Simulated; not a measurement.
# O8, a composed functional: a self-consistent calculation at fixed positions

Program: an electronic-structure code (development build), plane waves with its own PAW datasets. The cell is a known structure type with other elements put in, then strained and with its atoms displaced. It was generated, and needn't be a real material.

## Input

Lengths are in Å, energies in eV and positions fractional. Keys for the starting density, mixing and convergence are left out.

```yaml
crystal:
  lattice:
    - [5.053971, -0.004759, 0.001354]
    - [-0.003973, 4.237287, -7.8e-05]
    - [0.000721, -5.0e-05, 2.700935]
  atoms:
    - { symbol: O, position: [0.125302, 0.230827, 0.253494] }
    - { symbol: O, position: [0.392542, 0.747935, 0.755615] }
    - { symbol: O, position: [0.605752, 0.272978, 0.25728] }
    - { symbol: O, position: [0.867608, 0.792103, 0.81911] }
    - { symbol: O, position: [0.359613, 0.257714, 0.587241] }
    - { symbol: O, position: [0.154569, 0.739544, 0.128455] }
    - { symbol: O, position: [0.861671, 0.229521, 0.905334] }
    - { symbol: O, position: [0.636903, 0.830864, 0.338327] }
kpoints:
  mp_grid: { grid: [4, 4, 7], shift: [0.0, 0.0, 0.0] }
magnetization:
  spin_polarized: false
scf:
  occupations: { method: fermi_dirac }
  lower_state_search: "off"
hamiltonian:
  pseudopotentials: { kind: paw }
  xc: { exchange: r2scan, correlation: pbe }
total_charge: -2
basis:
  ecutwfc: 500
```

## Result

- Free energy: -4496.0624 eV per cell, -562.0078 eV per atom (its zero depends on the PAW datasets)
- Energy extrapolated to zero smearing: -4495.9872 eV per cell
- Valence electrons: 50
- k-points at the start of the run: 58
- Spin: not polarised

Electrons near each atom are the smooth valence density's integral over a sphere (radii in Å: O 0.95). The spheres may overlap, only waves up to 11 Å⁻¹ are summed, and the values aren't ionic charges.

| Atom | Electrons |
|---|---|
| O 1 | 5.70 |
| O 2 | 5.61 |
| O 3 | 5.67 |
| O 4 | 5.52 |
| O 5 | 5.76 |
| O 6 | 5.60 |
| O 7 | 5.63 |
| O 8 | 5.57 |

Long-wave Fourier components of the smooth valence density, as its integral over the cell times exp(-iG·r), in electrons:

| h k l | d, Å | Re | Im |
|---|---|---|---|
| 1 0 0 | 5.054 | -1.40 | -0.29 |
| 0 1 0 | 4.237 | 3.60 | -0.71 |
| 1 -1 0 | 3.250 | 0.78 | 2.95 |
| 1 1 0 | 3.244 | 0.55 | 2.22 |
| 0 0 1 | 2.701 | 2.07 | -2.28 |
| 2 0 0 | 2.527 | -1.89 | 0.16 |
| 1 0 1 | 2.383 | 6.92 | 2.35 |
| 1 0 -1 | 2.382 | 7.72 | 1.83 |
| 0 1 -1 | 2.278 | 4.17 | 2.79 |
| 0 1 1 | 2.277 | -4.53 | 2.25 |
| 2 -1 0 | 2.172 | 0.00 | 0.54 |
| 2 1 0 | 2.168 | -0.78 | -0.99 |
| 0 2 0 | 2.119 | -22.7 | 3.38 |
| 1 -1 1 | 2.078 | -5.82 | 1.23 |

This state isn't known to be the ground state.
